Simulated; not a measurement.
# Si2ThOs2, a composed functional: a self-consistent calculation at fixed positions

Program: an electronic-structure code (development build), plane waves with its own PAW datasets. The cell is strained, with displaced atoms. It was generated, and needn't be a real material.

## Input

Lengths are in Å, energies in eV and positions fractional. Keys for the starting density, mixing and convergence are left out.

```yaml
crystal:
  lattice:
    - [0.014487, 4.255794, -0.030869]
    - [4.177766, 0.014487, -0.009856]
    - [2.107665, 2.171279, -4.884397]
  atoms:
    - { symbol: Si, position: [0.3795, 0.389912, 0.22866] }
    - { symbol: Si, position: [0.644702, 0.638454, 0.738386] }
    - { symbol: Th, position: [0.014755, 0.993038, 0.976018] }
    - { symbol: Os, position: [0.728906, 0.251691, 0.507903] }
    - { symbol: Os, position: [0.227253, 0.734886, 0.523603] }
kpoints:
  mp_grid: { grid: [3, 3, 3], shift: [0, 0, 0] }
magnetization:
  spin_polarized: false
scf:
  occupations: { method: gaussian, width: 0.0328 }
hamiltonian:
  pseudopotentials: { kind: paw }
  xc: { exchange: pbesol, correlation: pbesol, exx: { coeff: 0.208 } }
basis:
  ecutwfc: 420
```

## Result

The hybrid ran on the mesh above. Its free energy and density were then corrected to a 5×5×4 mesh, by adding the change that a PBEsol run showed between the two meshes.

- Free energy: -36912.1299 eV per cell, -7382.4260 eV per atom (its zero depends on the PAW datasets)
- Valence electrons: 52
- k-points at the start of the run: 14
- Spin: not polarised

Electrons near each atom are the smooth valence density's integral over a sphere (radii in Å: Si 1.40, Th 1.40, Os 1.40). The spheres may overlap, only waves up to 11 Å⁻¹ are summed, and the values aren't ionic charges.

| Atom | Electrons |
|---|---|
| Si 1 | 3.78 |
| Si 2 | 4.33 |
| Th 3 | 8.54 |
| Os 4 | 15.12 |
| Os 5 | 15.15 |

Long-wave Fourier components of the smooth valence density, as its integral over the cell times exp(-iG·r), in electrons:

| h k l | d, Å | Re | Im |
|---|---|---|---|
| 0 0 1 | 4.864 | -17.9 | 3.74 |
| 1 0 1 | 3.920 | 4.02 | 0.30 |
| 1 0 0 | 3.878 | 3.44 | -0.33 |
| 0 1 1 | 3.845 | 3.05 | 1.09 |
| 0 1 0 | 3.832 | 1.95 | 0.45 |
| 1 1 1 | 2.991 | -12.3 | -1.27 |
| 1 -1 0 | 2.971 | -12.2 | -2.24 |
| 1 0 2 | 2.598 | 1.98 | 0.73 |
| 0 1 2 | 2.567 | 3.90 | 0.87 |
| 1 1 2 | 2.564 | 17.7 | 0.39 |
| 1 0 -1 | 2.561 | 2.53 | -0.98 |
| 0 1 -1 | 2.556 | 4.83 | -0.21 |
| 1 -1 1 | 2.543 | 17.4 | 0.02 |
| 1 1 0 | 2.533 | 17.0 | 2.57 |

This state isn't known to be the ground state.
